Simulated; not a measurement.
# V2F6Rb2, PBE +U: a self-consistent calculation at fixed positions

Program: an electronic-structure code (development build), plane waves with its own PAW datasets. The cell is a known structure type with other elements put in, at an estimated volume. It was generated, and needn't be a real material.

## Input

Lengths are in Å, energies in eV and positions fractional. Keys for the starting density, mixing and convergence are left out.

```yaml
crystal:
  lattice:
    - [4.16387159, 0.0, 0.0]
    - [0.0, 4.16387159, 0.0]
    - [0.0, 0.0, 8.32774317]
  atoms:
    - { symbol: V, position: [0.0, 0.0, 0.0], spin: 2.0 }
    - { symbol: V, position: [0.0, 0.0, 0.5], spin: -2.0 }
    - { symbol: F, position: [0.5, 0.0, 0.0] }
    - { symbol: F, position: [0.5, 0.0, 0.5] }
    - { symbol: F, position: [0.0, 0.5, 0.0] }
    - { symbol: F, position: [0.0, 0.5, 0.5] }
    - { symbol: F, position: [0.0, 0.0, 0.25] }
    - { symbol: F, position: [0.0, 0.0, 0.75] }
    - { symbol: Rb, position: [0.5, 0.5, 0.25] }
    - { symbol: Rb, position: [0.5, 0.5, 0.75] }
kpoints:
  mp_grid: { grid: [4, 4, 2], shift: [0.5, 0.5, 0.0] }
magnetization:
  spin_polarized: true
scf:
  occupations: { method: fermi_dirac }
hamiltonian:
  pseudopotentials: { kind: paw }
  xc: pbe
  hubbard:
    sites: [{ species: V, l: d, u_eff: 5.25 }]
    projectors: all-electron-ortho-atomic
basis:
  ecutwfc: 420
```

## Result

- Free energy: -17216.5520 eV per cell, -1721.6552 eV per atom (its zero depends on the PAW datasets)
- Energy extrapolated to zero smearing: -17216.5520 eV per cell
- Valence electrons: 86
- k-points at the start of the run: 6
- Spin: collinear
- Total spin moment of the cell: about 0.0 μB

Electrons near each atom are the smooth valence density's integral over a sphere (radii in Å: V 1.40, F 0.96, Rb 1.40). The spheres may overlap, only waves up to 11 Å⁻¹ are summed, and the values aren't ionic charges. The spin moments are the program's own, from other spheres that don't overlap.

| Atom | Electrons | Spin moment, μB |
|---|---|---|
| V 1 | 12.24 | 2.27 |
| V 2 | 12.24 | -2.27 |
| F 3 | 6.75 | 0.02 |
| F 4 | 6.75 | -0.02 |
| F 5 | 6.75 | 0.02 |
| F 6 | 6.75 | -0.02 |
| F 7 | 6.75 | 0.00 |
| F 8 | 6.75 | 0.00 |
| Rb 9 | 7.49 | 0.00 |
| Rb 10 | 7.49 | 0.00 |

Long-wave Fourier components of the smooth valence density, as its integral over the cell times exp(-iG·r), in electrons:

| h k l | d, Å | Re | Im |
|---|---|---|---|
| 0 1 0 | 4.164 | 20.8 | 0.00 |
| 1 0 0 | 4.164 | 20.8 | 0.00 |
| 0 0 2 | 4.164 | 20.8 | 0.00 |
| 1 1 0 | 2.944 | 13.7 | 0.00 |
| 1 -1 0 | 2.944 | 13.7 | 0.00 |
| 0 1 2 | 2.944 | 13.7 | 0.00 |
| 0 1 -2 | 2.944 | 13.7 | 0.00 |
| 1 0 2 | 2.944 | 13.7 | 0.00 |
| 1 0 -2 | 2.944 | 13.7 | 0.00 |
| 1 1 2 | 2.404 | -20.3 | 0.00 |
| 1 1 -2 | 2.404 | -20.3 | 0.00 |
| 1 -1 2 | 2.404 | -20.3 | 0.00 |
| 1 -1 -2 | 2.404 | -20.3 | 0.00 |
| 0 2 0 | 2.082 | 41.4 | 0.00 |

This state isn't known to be the ground state.
